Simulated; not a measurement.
# Mg2Sn4O8, r2SCAN: a self-consistent calculation at fixed positions

Program: an electronic-structure code (development build), plane waves with its own PAW datasets. The cell is a known structure type with other elements put in, then strained and with its atoms displaced. It was generated, and needn't be a real material.

## Input

Lengths are in Å, energies in eV and positions fractional. Keys for the starting density, mixing and convergence are left out.

```yaml
crystal:
  lattice:
    - [-0.003524, 4.800834, 4.872498]
    - [4.67348, 0.052002, 4.816971]
    - [4.708368, 4.780196, 0.017114]
  atoms:
    - { symbol: Mg, position: [0.100131, 0.126996, 0.152033] }
    - { symbol: Mg, position: [0.865233, 0.875704, 0.907496] }
    - { symbol: Sn, position: [0.486847, 0.520449, 0.506057] }
    - { symbol: Sn, position: [0.997623, 0.507177, 0.503445] }
    - { symbol: Sn, position: [0.467903, 0.503984, 0.997465] }
    - { symbol: Sn, position: [0.522395, 0.970872, 0.512084] }
    - { symbol: O, position: [0.275688, 0.268404, 0.247993] }
    - { symbol: O, position: [0.282317, 0.751585, 0.7517] }
    - { symbol: O, position: [0.25191, 0.249433, 0.725564] }
    - { symbol: O, position: [0.758699, 0.266013, 0.728653] }
    - { symbol: O, position: [0.688165, 0.249389, 0.258969] }
    - { symbol: O, position: [0.7488, 0.756149, 0.722112] }
    - { symbol: O, position: [0.252019, 0.729331, 0.292825] }
    - { symbol: O, position: [0.713487, 0.747319, 0.285649] }
kpoints:
  mp_grid: { grid: [3, 4, 4], shift: [0.0, 0.0, 0.0] }
magnetization:
  spin_polarized: false
scf:
  occupations: { method: fermi_dirac, width: 0.0327 }
  lower_state_search: "off"
hamiltonian:
  pseudopotentials: { kind: paw }
  xc: r2scan
basis:
  ecutwfc: 500
```

## Result

- Free energy: -32555.6989 eV per cell, -2325.4071 eV per atom (its zero depends on the PAW datasets)
- Energy extrapolated to zero smearing: -32555.6895 eV per cell
- Valence electrons: 124
- k-points at the start of the run: 26
- Spin: not polarised

Electrons near each atom are the smooth valence density's integral over a sphere (radii in Å: Mg 1.40, Sn 1.40, O 0.95). The spheres may overlap, only waves up to 11 Å⁻¹ are summed, and the values aren't ionic charges.

| Atom | Electrons |
|---|---|
| Mg 1 | 8.74 |
| Mg 2 | 8.87 |
| Sn 3 | 12.18 |
| Sn 4 | 12.14 |
| Sn 5 | 12.26 |
| Sn 6 | 12.25 |
| O 7 | 5.65 |
| O 8 | 5.70 |
| O 9 | 5.59 |
| O 10 | 5.61 |
| O 11 | 5.62 |
| O 12 | 5.66 |
| O 13 | 5.65 |
| O 14 | 5.71 |

Long-wave Fourier components of the smooth valence density, as its integral over the cell times exp(-iG·r), in electrons:

| h k l | d, Å | Re | Im |
|---|---|---|---|
| 1 0 0 | 5.530 | -15.2 | -0.43 |
| 1 1 1 | 5.525 | 16.6 | 3.23 |
| 0 0 1 | 5.500 | -16.2 | -0.38 |
| 0 1 0 | 5.446 | -12.5 | 4.11 |
| 1 1 0 | 4.836 | 0.41 | 2.45 |
| 1 0 1 | 4.764 | 0.74 | -1.82 |
| 0 1 1 | 4.692 | 0.15 | -4.16 |
| 2 1 1 | 3.420 | -15.7 | -3.24 |
| 1 0 -1 | 3.381 | 14.8 | -0.96 |
| 0 1 -1 | 3.368 | 15.3 | -2.82 |
| 1 1 2 | 3.354 | -14.1 | 8.22 |
| 1 2 1 | 3.354 | -14.7 | -3.11 |
| 1 -1 0 | 3.332 | 15.0 | 8.27 |
| 2 1 0 | 2.921 | -23.7 | -6.55 |

This state isn't known to be the ground state.
